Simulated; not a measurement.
# Ta4Te4Se4Ga, BLYP: a self-consistent calculation at fixed positions

Program: an electronic-structure code (development build), plane waves with its own PAW datasets. The cell is strained, with displaced atoms. It was generated, and needn't be a real material.

## Input

Lengths are in Å, energies in eV and positions fractional. Keys for the starting density, mixing and convergence are left out.

```yaml
crystal:
  lattice:
    - [-0.03821, 5.319916, 5.369034]
    - [5.396646, -0.005969, 5.336792]
    - [5.324534, 5.215563, 0.066143]
  atoms:
    - { symbol: Ta, position: [0.603604, 0.575529, 0.594612] }
    - { symbol: Ta, position: [0.18295, 0.604469, 0.59922] }
    - { symbol: Ta, position: [0.611466, 0.602257, 0.199904] }
    - { symbol: Ta, position: [0.617239, 0.190513, 0.610031] }
    - { symbol: Te, position: [0.867134, 0.874405, 0.85926] }
    - { symbol: Te, position: [0.414156, 0.842531, 0.859031] }
    - { symbol: Te, position: [0.861087, 0.840625, 0.419001] }
    - { symbol: Te, position: [0.860447, 0.410149, 0.875837] }
    - { symbol: Se, position: [0.319831, 0.385274, 0.398243] }
    - { symbol: Se, position: [0.89453, 0.361426, 0.342628] }
    - { symbol: Se, position: [0.374976, 0.367248, 0.90107] }
    - { symbol: Se, position: [0.358625, 0.874332, 0.392807] }
    - { symbol: Ga, position: [0.989927, 0.977773, 0.033377] }
kpoints:
  mp_grid: { grid: [3, 3, 3], shift: [0.0, 0.0, 0.5] }
magnetization:
  spin_polarized: false
scf:
  occupations: { method: gaussian, width: 0.1453 }
  lower_state_search: "off"
hamiltonian:
  pseudopotentials: { kind: paw }
  xc: blyp
basis:
  ecutwfc: 420
```

## Result

- Free energy: -93530.3986 eV per cell, -7194.6460 eV per atom (its zero depends on the PAW datasets)
- Energy extrapolated to zero smearing: -93530.3629 eV per cell
- Valence electrons: 193
- k-points at the start of the run: 14
- Spin: not polarised

Electrons near each atom are the smooth valence density's integral over a sphere (radii in Å: Ta 1.40, Te 1.40, Se 1.40, Ga 1.40). The spheres may overlap, only waves up to 11 Å⁻¹ are summed, and the values aren't ionic charges.

| Atom | Electrons |
|---|---|
| Ta 1 | 11.57 |
| Ta 2 | 11.53 |
| Ta 3 | 11.47 |
| Ta 4 | 11.36 |
| Te 5 | 14.44 |
| Te 6 | 14.31 |
| Te 7 | 14.45 |
| Te 8 | 14.34 |
| Se 9 | 15.25 |
| Se 10 | 15.47 |
| Se 11 | 15.30 |
| Se 12 | 15.43 |
| Ga 13 | 12.37 |

Long-wave Fourier components of the smooth valence density, as its integral over the cell times exp(-iG·r), in electrons:

| h k l | d, Å | Re | Im |
|---|---|---|---|
| 1 0 0 | 6.214 | -7.88 | 10.4 |
| 0 1 0 | 6.162 | -18.0 | 14.1 |
| 1 1 1 | 6.155 | -15.4 | -7.61 |
| 0 0 1 | 6.053 | -15.1 | 9.54 |
| 0 1 1 | 5.379 | 12.5 | -1.20 |
| 1 1 0 | 5.319 | 13.3 | 1.45 |
| 1 0 1 | 5.269 | 10.5 | -1.90 |
| 1 -1 0 | 3.804 | 12.6 | 3.70 |
| 1 2 1 | 3.795 | 15.1 | 8.59 |
| 2 1 1 | 3.779 | 14.4 | -10.7 |
| 1 0 -1 | 3.770 | 12.4 | 12.4 |
| 1 1 2 | 3.725 | 14.3 | 3.15 |
| 0 1 -1 | 3.709 | 13.6 | -3.84 |
| 0 2 1 | 3.253 | 16.0 | 8.77 |

This state isn't known to be the ground state.
